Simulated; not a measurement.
# C4O4, PBE: a self-consistent calculation at fixed positions

Program: an electronic-structure code (development build), plane waves with its own PAW datasets. The cell is strained, with displaced atoms. It was generated, and needn't be a real material.

## Input

Lengths are in Å, energies in eV and positions fractional. Keys for the starting density, mixing and convergence are left out.

```yaml
crystal:
  lattice:
    - [5.63861236, 0.00447571, -0.00167926]
    - [0.00447571, 5.64025375, -0.00144009]
    - [-0.00167926, -0.00144009, 5.63652514]
  atoms:
    - { symbol: C, position: [0.94159161, 0.95849898, 0.95026004] }
    - { symbol: C, position: [0.54347536, 0.04299893, 0.45927218] }
    - { symbol: C, position: [0.45614461, 0.53070604, 0.03869425] }
    - { symbol: C, position: [0.04852993, 0.45992768, 0.54150927] }
    - { symbol: O, position: [0.08218007, 0.06395298, 0.07007087] }
    - { symbol: O, position: [0.4297268, 0.92735329, 0.55557961] }
    - { symbol: O, position: [0.56482281, 0.43389043, 0.94029639] }
    - { symbol: O, position: [0.93915766, 0.57187597, 0.43317531] }
kpoints:
  mp_grid: { grid: [3, 3, 3], shift: [0.5, 0.5, 0.0] }
magnetization:
  spin_polarized: false
scf:
  occupations: { method: fermi_dirac }
  lower_state_search: "off"
hamiltonian:
  pseudopotentials: { kind: paw }
  xc: pbe
basis:
  ecutwfc: 420
```

## Result

- Free energy: -3263.9879 eV per cell, -407.9985 eV per atom (its zero depends on the PAW datasets)
- Energy extrapolated to zero smearing: -3263.9879 eV per cell
- Valence electrons: 40
- k-points at the start of the run: 14
- Spin: not polarised

Electrons near each atom are the smooth valence density's integral over a sphere (radii in Å: C 1.06, O 0.95). The spheres may overlap, only waves up to 11 Å⁻¹ are summed, and the values aren't ionic charges.

| Atom | Electrons |
|---|---|
| C 1 | 4.36 |
| C 2 | 5.13 |
| C 3 | 5.61 |
| C 4 | 5.08 |
| O 5 | 5.86 |
| O 6 | 6.13 |
| O 7 | 6.30 |
| O 8 | 6.11 |

Long-wave Fourier components of the smooth valence density, as its integral over the cell times exp(-iG·r), in electrons:

| h k l | d, Å | Re | Im |
|---|---|---|---|
| 0 1 0 | 5.640 | -0.09 | 0.21 |
| 1 0 0 | 5.639 | -0.31 | -0.69 |
| 0 0 1 | 5.636 | -0.15 | -0.49 |
| 1 1 0 | 3.991 | -0.18 | -3.87 |
| 0 1 -1 | 3.988 | -0.33 | -4.75 |
| 1 0 -1 | 3.987 | -0.12 | 4.14 |
| 0 1 1 | 3.986 | -0.40 | -5.06 |
| 1 0 1 | 3.985 | -0.88 | -3.83 |
| 1 -1 0 | 3.985 | 0.08 | -4.56 |
| 1 1 -1 | 3.258 | 22.1 | -1.12 |
| 1 1 1 | 3.256 | 21.5 | 1.08 |
| 1 -1 -1 | 3.254 | 23.0 | 0.24 |
| 1 -1 1 | 3.254 | 21.8 | -1.15 |
| 0 2 0 | 2.820 | 17.8 | 0.26 |

This state isn't known to be the ground state.
